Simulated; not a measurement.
# LuO6RuBa2, r2SCAN: a self-consistent calculation at fixed positions

Program: an electronic-structure code (development build), plane waves with its own PAW datasets. The cell is a slab in vacuum. It was generated, and needn't be a real material.

## Input

Lengths are in Å, energies in eV and positions fractional. Keys for the starting density, mixing and convergence are left out.

```yaml
crystal:
  lattice:
    - [5.872094, 0.0, 0.0]
    - [2.875625, -5.000833, 0.0]
    - [0.0, 0.0, 20.41431161]
  atoms:
    - { symbol: Lu, position: [0.307314, 0.26974, 0.58362544] }
    - { symbol: O, position: [0.318025, 0.770471, 0.41871419] }
    - { symbol: O, position: [0.786797, 0.302695, 0.418422] }
    - { symbol: O, position: [0.960092, 0.444183, 0.52344912] }
    - { symbol: O, position: [0.476846, 0.92829, 0.52501497] }
    - { symbol: O, position: [0.478681, 0.450752, 0.52243314] }
    - { symbol: O, position: [0.783942, 0.784649, 0.41831428] }
    - { symbol: Ru, position: [0.633769, 0.613108, 0.46857868] }
    - { symbol: Ba, position: [0.295183, 0.283939, 0.41637456] }
    - { symbol: Ba, position: [0.977751, 0.938508, 0.52606545] }
kpoints:
  mp_grid: { grid: [4, 4, 1], shift: [0.0, 0.0, 0.0] }
magnetization:
  spin_polarized: false
scf:
  occupations: { method: fermi_dirac, width: 0.0104 }
  lower_state_search: "off"
hamiltonian:
  pseudopotentials: { kind: paw }
  xc: r2scan
efield:
  axis: 3
  dipole_correction: true
  amplitude: -0.203
basis:
  ecutwfc: 500
```

## Result

- Free energy: -35978.3784 eV per cell, -3597.8378 eV per atom (its zero depends on the PAW datasets)
- Energy extrapolated to zero smearing: -35978.3743 eV per cell
- Valence electrons: 97
- k-points at the start of the run: 10
- Spin: not polarised

Electrons near each atom are the smooth valence density's integral over a sphere (radii in Å: Lu 1.40, O 0.95, Ru 1.40, Ba 1.40). The spheres may overlap, only waves up to 11 Å⁻¹ are summed, and the values aren't ionic charges.

| Atom | Electrons |
|---|---|
| Lu 1 | 23.06 |
| O 2 | 5.60 |
| O 3 | 5.61 |
| O 4 | 5.71 |
| O 5 | 5.75 |
| O 6 | 5.73 |
| O 7 | 5.59 |
| Ru 8 | 16.10 |
| Ba 9 | 7.34 |
| Ba 10 | 7.36 |

Long-wave Fourier components of the smooth valence density, as its integral over the cell times exp(-iG·r), in electrons:

| h k l | d, Å | Re | Im |
|---|---|---|---|
| 0 0 1 | 20.414 | -88.2 | -0.15 |
| 0 0 2 | 10.207 | 64.9 | 0.07 |
| 0 0 3 | 6.805 | -34.8 | 0.67 |
| 0 0 4 | 5.104 | 6.50 | -2.16 |
| 1 0 0 | 5.090 | -16.9 | -9.83 |
| 1 1 0 | 5.037 | -18.3 | -4.22 |
| 0 1 0 | 5.001 | -13.1 | -11.8 |
| 1 0 1 | 4.939 | 26.9 | 6.13 |
| 1 0 -1 | 4.939 | 4.06 | 8.38 |
| 1 1 1 | 4.890 | 8.04 | -3.39 |
| 1 1 -1 | 4.890 | 23.0 | 13.8 |
| 0 1 1 | 4.857 | 24.0 | 10.4 |
| 0 1 -1 | 4.857 | 0.85 | 7.75 |
| 1 0 2 | 4.555 | -31.5 | 1.11 |

This state isn't known to be the ground state.
